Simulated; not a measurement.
# Ce2Os4, PBE: a self-consistent calculation at fixed positions

Program: an electronic-structure code (development build), plane waves with its own PAW datasets. The cell is strained, with displaced atoms. It was generated, and needn't be a real material.

## Input

Lengths are in Å, energies in eV and positions fractional. Keys for the starting density, mixing and convergence are left out.

```yaml
crystal:
  lattice:
    - [0.019656, 3.78241, 3.83628]
    - [3.793715, 0.023088, 3.832848]
    - [3.795173, 3.780436, 0.02163]
  atoms:
    - { symbol: Ce, position: [0.005485, 0.003328, 0.999373] }
    - { symbol: Ce, position: [0.253699, 0.254862, 0.243645] }
    - { symbol: Os, position: [0.630253, 0.622806, 0.632207] }
    - { symbol: Os, position: [0.124154, 0.613269, 0.630935] }
    - { symbol: Os, position: [0.612694, 0.622461, 0.144181] }
    - { symbol: Os, position: [0.6315, 0.119291, 0.627696] }
kpoints:
  mp_grid: { grid: [4, 4, 4], shift: [0.5, 0.0, 0.0] }
magnetization:
  spin_polarized: false
scf:
  occupations: { method: fermi_dirac, width: 0.0325 }
  lower_state_search: "off"
hamiltonian:
  pseudopotentials: { kind: paw }
  xc: pbe
basis:
  ecutwfc: 420
```

## Result

- Free energy: -58690.6071 eV per cell, -9781.7679 eV per atom (its zero depends on the PAW datasets)
- Energy extrapolated to zero smearing: -58690.5969 eV per cell
- Valence electrons: 88
- k-points at the start of the run: 32
- Spin: not polarised

Electrons near each atom are the smooth valence density's integral over a sphere (radii in Å: Ce 1.40, Os 1.40). The spheres may overlap, only waves up to 11 Å⁻¹ are summed, and the values aren't ionic charges.

| Atom | Electrons |
|---|---|
| Ce 1 | 9.52 |
| Ce 2 | 9.51 |
| Os 3 | 15.01 |
| Os 4 | 15.03 |
| Os 5 | 15.02 |
| Os 6 | 15.01 |

Long-wave Fourier components of the smooth valence density, as the integral over the cell of the density times exp(-iG·r), in electrons:

| h k l | d, Å | Re | Im |
|---|---|---|---|
| 1 1 1 | 4.404 | -9.11 | -10.6 |
| 1 0 0 | 4.374 | -9.81 | 9.40 |
| 0 0 1 | 4.371 | -9.60 | 9.60 |
| 0 1 0 | 4.368 | -10.5 | 8.92 |
| 0 1 1 | 3.784 | 1.01 | -0.23 |
| 1 0 1 | 3.770 | -0.68 | -0.26 |
| 1 2 1 | 2.696 | 7.19 | 0.71 |
| 2 1 1 | 2.693 | 7.24 | -0.14 |
| 1 0 -1 | 2.683 | 7.33 | -2.42 |
| 1 1 2 | 2.678 | 7.27 | 1.75 |
| 0 1 -1 | 2.676 | 7.13 | -0.54 |
| 1 -1 0 | 2.663 | 7.07 | 1.26 |
| 2 2 1 | 2.309 | 11.2 | -12.2 |
| 2 1 0 | 2.301 | 10.6 | 12.5 |

This state isn't known to be the ground state. Spin polarisation was switched off, and a magnetic state may lie much lower.
